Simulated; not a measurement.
# Ir2O4, PBE +U: a self-consistent calculation at fixed positions

Program: an electronic-structure code (development build), plane waves with its own PAW datasets. The cell is a known structure type with other elements put in, at an estimated volume. It was generated, and needn't be a real material.

## Input

Lengths are in Å, energies in eV and positions fractional. Keys for the starting density, mixing and convergence are left out.

```yaml
crystal:
  lattice:
    - [4.62237077, 0.0, 0.0]
    - [0.0, 4.62237077, 0.0]
    - [0.0, 0.0, 3.03852318]
  atoms:
    - { symbol: Ir, position: [0.0, 0.0, 0.0], spin: 5.0 }
    - { symbol: Ir, position: [0.5, 0.5, 0.5], spin: 5.0 }
    - { symbol: O, position: [0.304, 0.304, 0.0] }
    - { symbol: O, position: [0.696, 0.696, 0.0] }
    - { symbol: O, position: [0.804, 0.196, 0.5] }
    - { symbol: O, position: [0.196, 0.804, 0.5] }
kpoints:
  mp_grid: { grid: [4, 4, 6], shift: [0.0, 0.0, 0.5] }
magnetization:
  spin_polarized: true
scf:
  occupations: { method: gaussian, width: 0.0836 }
hamiltonian:
  pseudopotentials: { kind: paw }
  xc: pbe
  hubbard:
    projectors: all-electron-ortho-atomic
    sites: [{ species: Ir, l: d, u_eff: 1.62 }]
basis:
  ecutwfc: 420
```

## Result

- Free energy: -26132.5801 eV per cell, -4355.4300 eV per atom (its zero depends on the PAW datasets)
- Energy extrapolated to zero smearing: -26132.5744 eV per cell
- Valence electrons: 58
- k-points at the start of the run: 18
- Spin: collinear
- Total spin moment of the cell: about 0.3 μB

Electrons near each atom are the smooth valence density's integral over a sphere (radii in Å: Ir 1.40, O 0.95). The spheres may overlap, only waves up to 11 Å⁻¹ are summed, and the values aren't ionic charges. The spin moments are the program's own, from other spheres that don't overlap.

| Atom | Electrons | Spin moment, μB |
|---|---|---|
| Ir 1 | 16.58 | 0.06 |
| Ir 2 | 16.58 | 0.06 |
| O 3 | 5.76 | 0.03 |
| O 4 | 5.76 | 0.03 |
| O 5 | 5.76 | 0.03 |
| O 6 | 5.76 | 0.03 |

Long-wave Fourier components of the smooth valence density, as its integral over the cell times exp(-iG·r), in electrons:

| h k l | d, Å | Re | Im |
|---|---|---|---|
| 1 1 0 | 3.268 | 23.1 | 0.00 |
| 1 -1 0 | 3.268 | 23.1 | 0.00 |
| 0 1 1 | 2.539 | 11.2 | 0.00 |
| 0 1 -1 | 2.539 | 11.2 | 0.00 |
| 1 0 1 | 2.539 | 11.2 | 0.00 |
| 1 0 -1 | 2.539 | 11.2 | 0.00 |
| 0 2 0 | 2.311 | 3.50 | 0.00 |
| 2 0 0 | 2.311 | 3.50 | 0.00 |
| 1 1 1 | 2.225 | -12.1 | 0.00 |
| 1 1 -1 | 2.225 | -12.1 | 0.00 |
| 1 -1 1 | 2.225 | 12.1 | 0.00 |
| 1 -1 -1 | 2.225 | 12.1 | 0.00 |
| 1 2 0 | 2.067 | 7.45 | 0.00 |
| 1 -2 0 | 2.067 | -7.45 | 0.00 |

This state isn't known to be the ground state.
